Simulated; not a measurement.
# Yb2Br4, r2SCAN0: a self-consistent calculation at fixed positions

Program: an electronic-structure code (development build), plane waves with its own PAW datasets. The cell is strained, with displaced atoms. It was generated, and needn't be a real material.

## Input

Lengths are in Å, energies in eV and positions fractional. Keys for the starting density, mixing and convergence are left out.

```yaml
crystal:
  lattice:
    - [6.779326, -0.135163, 0.218983]
    - [-0.141279, 6.944489, -0.212857]
    - [0.144337, -0.134226, 4.606384]
  atoms:
    - { symbol: Yb, position: [0.049294, 0.011119, 0.94564], spin: 1.0 }
    - { symbol: Yb, position: [0.503203, 0.464616, 0.403445], spin: 1.0 }
    - { symbol: Br, position: [0.279518, 0.33009, 0.966383], spin: 0.0 }
    - { symbol: Br, position: [0.765956, 0.646685, 0.921924], spin: 0.0 }
    - { symbol: Br, position: [0.775308, 0.226662, 0.570216], spin: 0.0 }
    - { symbol: Br, position: [0.273208, 0.800889, 0.521243], spin: 0.0 }
kpoints:
  mp_grid: { grid: [2, 2, 2], shift: [0, 0, 0] }
magnetization:
  spin_polarized: true
scf:
  occupations: { method: fermi_dirac, width: 0.1297 }
hamiltonian:
  pseudopotentials: { kind: paw }
  xc: r2scan0
basis:
  ecutwfc: 500
```

## Result

The hybrid ran on the mesh above. Its free energy and density were then corrected to a 3×3×4 mesh, by adding the change that an r2SCAN run showed between the two meshes.

- Free energy: -38782.6691 eV per cell, -6463.7782 eV per atom (its zero depends on the PAW datasets)
- Valence electrons: 76
- k-points at the start of the run: 8
- Spin: collinear, with every site's spin moment under 0.01 μB

Electrons near each atom are the smooth valence density's integral over a sphere (radii in Å: Yb 1.40, Br 1.40). The spheres may overlap, only waves up to 11 Å⁻¹ are summed, and the values aren't ionic charges.

| Atom | Electrons |
|---|---|
| Yb 1 | 22.04 |
| Yb 2 | 22.10 |
| Br 3 | 6.24 |
| Br 4 | 6.12 |
| Br 5 | 6.16 |
| Br 6 | 6.15 |

Long-wave Fourier components of the smooth valence density, as the integral over the cell of the density times exp(-iG·r), in electrons:

| h k l | d, Å | Re | Im |
|---|---|---|---|
| 0 1 0 | 6.932 | -3.35 | -6.96 |
| 1 0 0 | 6.766 | -1.50 | -5.98 |
| 1 -1 0 | 4.935 | 37.8 | -10.9 |
| 1 1 0 | 4.753 | 39.4 | -5.15 |
| 0 0 1 | 4.593 | 2.21 | 1.47 |
| 0 1 -1 | 3.935 | 28.0 | -14.3 |
| 1 0 1 | 3.914 | 31.7 | 11.2 |
| 0 1 1 | 3.731 | 24.7 | 16.7 |
| 1 0 -1 | 3.696 | 31.2 | -22.1 |
| 1 -1 1 | 3.517 | 14.6 | -6.03 |
| 0 2 0 | 3.466 | 24.4 | 5.90 |
| 2 0 0 | 3.383 | 18.5 | -6.91 |
| 1 1 1 | 3.309 | -5.35 | -11.3 |
| 1 1 -1 | 3.297 | -14.9 | -2.58 |

This state isn't known to be the ground state.
